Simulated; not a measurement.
# Pb3O8V2, revPBE: a self-consistent calculation at fixed positions

Program: an electronic-structure code (development build), plane waves with its own PAW datasets. The cell is strained, with displaced atoms. It was generated, and needn't be a real material.

## Input

Lengths are in Å, energies in eV and positions fractional. Keys for the starting density, mixing and convergence are left out.

```yaml
crystal:
  lattice:
    - [7.83256547, -0.00270534, 0.01485828]
    - [5.4360547, 5.6239144, 0.02738348]
    - [5.44695838, 2.31901969, 5.09394027]
  atoms:
    - { symbol: Pb, position: [0.01842019, 0.99074675, 0.00940417], spin: 0.0 }
    - { symbol: O, position: [0.33852913, 0.34769556, 0.32571055], spin: 0.0 }
    - { symbol: O, position: [0.6637898, 0.67438005, 0.66538739], spin: 0.0 }
    - { symbol: O, position: [0.29017396, 0.26163573, 0.7452479], spin: 0.0 }
    - { symbol: O, position: [0.77365193, 0.26865012, 0.26511949], spin: 0.0 }
    - { symbol: O, position: [0.27786049, 0.76399576, 0.26740775], spin: 0.0 }
    - { symbol: O, position: [0.7215976, 0.7066885, 0.24894106], spin: 0.0 }
    - { symbol: O, position: [0.71372704, 0.23268829, 0.74311777], spin: 0.0 }
    - { symbol: O, position: [0.22912966, 0.73759016, 0.7114695], spin: 0.0 }
    - { symbol: Pb, position: [0.18642743, 0.23096614, 0.20752081], spin: 0.0 }
    - { symbol: Pb, position: [0.77415112, 0.79658552, 0.80876149], spin: 0.0 }
    - { symbol: V, position: [0.41486324, 0.42126265, 0.39498622], spin: 2.0 }
    - { symbol: V, position: [0.57673602, 0.58410999, 0.60926641], spin: 2.0 }
kpoints:
  mp_grid: { grid: [4, 4, 4], shift: [0.0, 0.0, 0.5] }
magnetization:
  spin_polarized: true
scf:
  occupations: { method: fermi_dirac }
hamiltonian:
  pseudopotentials: { kind: paw }
  xc: revpbe
basis:
  ecutwfc: 420
```

## Result

- Free energy: -46135.9864 eV per cell, -3548.9220 eV per atom (its zero depends on the PAW datasets)
- Energy extrapolated to zero smearing: -46135.9864 eV per cell
- Valence electrons: 116
- k-points at the start of the run: 32
- Spin: collinear, with every site's spin moment under 0.01 μB

Electrons near each atom are the smooth valence density's integral over a sphere (radii in Å: Pb 1.40, O 0.95, V 1.40). The spheres may overlap, only waves up to 11 Å⁻¹ are summed, and the values aren't ionic charges.

| Atom | Electrons |
|---|---|
| Pb 1 | 11.64 |
| O 2 | 5.87 |
| O 3 | 5.73 |
| O 4 | 5.61 |
| O 5 | 5.59 |
| O 6 | 5.64 |
| O 7 | 5.57 |
| O 8 | 5.59 |
| O 9 | 5.59 |
| Pb 10 | 11.63 |
| Pb 11 | 11.65 |
| V 12 | 14.89 |
| V 13 | 14.20 |

Long-wave Fourier components of the smooth valence density, as its integral over the cell times exp(-iG·r), in electrons:

| h k l | d, Å | Re | Im |
|---|---|---|---|
| 1 1 1 | 6.990 | -4.05 | -2.29 |
| 1 0 0 | 5.131 | -11.0 | -0.88 |
| 0 1 0 | 5.111 | -11.1 | 0.83 |
| 0 0 1 | 5.077 | -7.44 | -0.98 |
| 0 1 1 | 4.721 | 5.99 | 2.88 |
| 1 0 1 | 4.710 | 6.25 | -2.50 |
| 1 1 0 | 4.683 | 8.86 | -1.33 |
| 2 1 1 | 3.726 | -7.64 | -1.34 |
| 1 2 1 | 3.716 | -6.46 | -2.21 |
| 1 1 2 | 3.702 | -9.98 | -1.48 |
| 2 2 2 | 3.495 | -20.0 | -4.61 |
| 1 2 2 | 3.285 | 31.8 | -3.70 |
| 2 1 2 | 3.282 | 30.1 | -2.11 |
| 2 2 1 | 3.274 | 29.8 | 0.18 |

This state isn't known to be the ground state.
